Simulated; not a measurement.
# Se8Mg2Sc4, PBE: a self-consistent calculation at fixed positions

Program: an electronic-structure code (development build), plane waves with its own PAW datasets. The cell is a slab in vacuum. It was generated, and needn't be a real material.

## Input

Lengths are in Å, energies in eV and positions fractional. Keys for the starting density, mixing and convergence are left out.

```yaml
crystal:
  lattice:
    - [8.024502, 0.0, 0.0]
    - [-4.222359, 6.712798, 0.0]
    - [0.0, 0.0, 21.82563075]
  atoms:
    - { symbol: Se, position: [0.920334, 0.150351, 0.60237019] }
    - { symbol: Se, position: [0.431258, 0.560613, 0.58909873] }
    - { symbol: Se, position: [0.254413, 0.302286, 0.45734444] }
    - { symbol: Se, position: [0.4245, 0.052625, 0.61054963] }
    - { symbol: Se, position: [0.842053, 0.235576, 0.45774829] }
    - { symbol: Se, position: [0.217645, 0.771642, 0.46345763] }
    - { symbol: Se, position: [0.769501, 0.719656, 0.45727354] }
    - { symbol: Se, position: [0.908748, 0.549411, 0.60590308] }
    - { symbol: Mg, position: [0.28019, 0.737234, 0.58945556] }
    - { symbol: Mg, position: [0.983702, 0.1073, 0.50357644] }
    - { symbol: Sc, position: [0.607646, 0.433968, 0.51429919] }
    - { symbol: Sc, position: [0.394784, 0.569301, 0.38945037] }
    - { symbol: Sc, position: [0.926299, 0.592904, 0.3964044] }
    - { symbol: Sc, position: [0.422299, 0.058049, 0.41656129] }
kpoints:
  mp_grid: { grid: [3, 3, 1], shift: [0.5, 0.5, 0.0] }
magnetization:
  spin_polarized: false
scf:
  occupations: { method: fermi_dirac }
  lower_state_search: "off"
hamiltonian:
  pseudopotentials: { kind: paw }
  xc: pbe
efield:
  axis: 3
  dipole_correction: true
basis:
  ecutwfc: 420
```

## Result

- Free energy: -56144.8757 eV per cell, -4010.3483 eV per atom (its zero depends on the PAW datasets)
- Energy extrapolated to zero smearing: -56144.6265 eV per cell
- Valence electrons: 192
- k-points at the start of the run: 5
- Spin: not polarised

Electrons near each atom are the smooth valence density's integral over a sphere (radii in Å: Se 1.40, Mg 1.40, Sc 1.40). The spheres may overlap, only waves up to 11 Å⁻¹ are summed, and the values aren't ionic charges.

| Atom | Electrons |
|---|---|
| Se 1 | 14.75 |
| Se 2 | 14.95 |
| Se 3 | 15.35 |
| Se 4 | 14.89 |
| Se 5 | 15.11 |
| Se 6 | 15.29 |
| Se 7 | 15.32 |
| Se 8 | 14.77 |
| Mg 9 | 9.47 |
| Mg 10 | 9.87 |
| Sc 11 | 9.62 |
| Sc 12 | 9.47 |
| Sc 13 | 9.60 |
| Sc 14 | 9.62 |

Long-wave Fourier components of the smooth valence density, as its integral over the cell times exp(-iG·r), in electrons:

| h k l | d, Å | Re | Im |
|---|---|---|---|
| 0 0 1 | 21.826 | -168 | 9.46 |
| 0 0 2 | 10.913 | 105 | -10.5 |
| 0 0 3 | 7.275 | -31.4 | -1.16 |
| 1 -1 0 | 6.982 | -9.60 | 0.69 |
| 1 0 0 | 6.793 | 3.60 | -8.03 |
| 0 1 0 | 6.713 | -19.3 | -1.04 |
| 1 -1 1 | 6.650 | 2.02 | -9.08 |
| 1 -1 -1 | 6.650 | 8.36 | 6.52 |
| 1 0 1 | 6.486 | -5.38 | 5.38 |
| 1 0 -1 | 6.486 | -3.65 | 7.10 |
| 0 1 1 | 6.416 | 20.1 | 6.16 |
| 0 1 -1 | 6.416 | 12.5 | -2.02 |
| 1 -1 2 | 5.881 | 12.0 | 13.8 |
| 1 -1 -2 | 5.881 | -0.57 | -8.81 |

This state isn't known to be the ground state.
